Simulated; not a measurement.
# O6Sc2Cl2, a composed functional: a self-consistent calculation at fixed positions

Program: an electronic-structure code (development build), plane waves with its own PAW datasets. The cell is a known structure type with other elements put in, at an estimated volume. It was generated, and needn't be a real material.

## Input

Lengths are in Å, energies in eV and positions fractional. Keys for the starting density, mixing and convergence are left out.

```yaml
crystal:
  lattice:
    - [2.775835, 4.807887, 0.0]
    - [-2.775835, 4.807887, 0.0]
    - [-2.775835, 1.602625, 4.68102]
  atoms:
    - { symbol: O, position: [0.665, 0.085, 0.75] }
    - { symbol: O, position: [0.25, 0.915, 0.75] }
    - { symbol: O, position: [0.835, 0.5, 0.75] }
    - { symbol: O, position: [0.75, 0.085, 0.25] }
    - { symbol: O, position: [0.335, 0.915, 0.25] }
    - { symbol: O, position: [0.165, 0.5, 0.25] }
    - { symbol: Sc, position: [0.0, 0.0, 0.0] }
    - { symbol: Sc, position: [0.5, 0.0, 0.5] }
    - { symbol: Cl, position: [0.25, 0.5, 0.75] }
    - { symbol: Cl, position: [0.75, 0.5, 0.25] }
kpoints:
  mp_grid: { grid: [4, 5, 4], shift: [0.0, 0.5, 0.5] }
magnetization:
  spin_polarized: false
scf:
  occupations: { method: cold, width: 0.0303 }
  lower_state_search: "off"
hamiltonian:
  pseudopotentials: { kind: paw }
  xc: { exchange: { b88: 0.6, rpbe: 0.4 }, correlation: pbe }
basis:
  ecutwfc: 420
```

## Result

- Free energy: -9854.5675 eV per cell, -985.4568 eV per atom (its zero depends on the PAW datasets)
- Energy extrapolated to zero smearing: -9854.5675 eV per cell
- Valence electrons: 72
- k-points at the start of the run: 40
- Spin: not polarised

Electrons near each atom are the smooth valence density's integral over a sphere (radii in Å: O 0.95, Sc 1.40, Cl 1.28). The spheres may overlap, only waves up to 11 Å⁻¹ are summed, and the values aren't ionic charges.

| Atom | Electrons |
|---|---|
| O 1 | 5.52 |
| O 2 | 5.52 |
| O 3 | 5.52 |
| O 4 | 5.52 |
| O 5 | 5.52 |
| O 6 | 5.52 |
| Sc 7 | 10.36 |
| Sc 8 | 10.36 |
| Cl 9 | 5.80 |
| Cl 10 | 5.80 |

Long-wave Fourier components of the smooth valence density, as its integral over the cell times exp(-iG·r), in electrons:

| h k l | d, Å | Re | Im |
|---|---|---|---|
| 1 1 1 | 3.967 | 13.6 | 0.00 |
| 0 1 0 | 3.967 | 13.6 | 0.00 |
| 1 0 -1 | 3.967 | 13.6 | 0.00 |
| 0 1 2 | 2.835 | 11.8 | 0.00 |
| 1 0 1 | 2.835 | 11.8 | 0.00 |
| 1 1 -1 | 2.835 | 11.8 | 0.00 |
| 1 2 1 | 2.776 | 7.57 | 0.00 |
| 1 -1 -1 | 2.776 | 7.57 | 0.00 |
| 2 1 0 | 2.776 | 7.57 | 0.00 |
| 2 1 1 | 2.388 | 14.0 | 0.00 |
| 1 2 0 | 2.388 | 14.0 | 0.00 |
| 1 2 2 | 2.388 | -14.0 | 0.00 |
| 1 -1 0 | 2.388 | -14.0 | 0.00 |
| 1 -1 -2 | 2.388 | 14.0 | 0.00 |

This state isn't known to be the ground state.
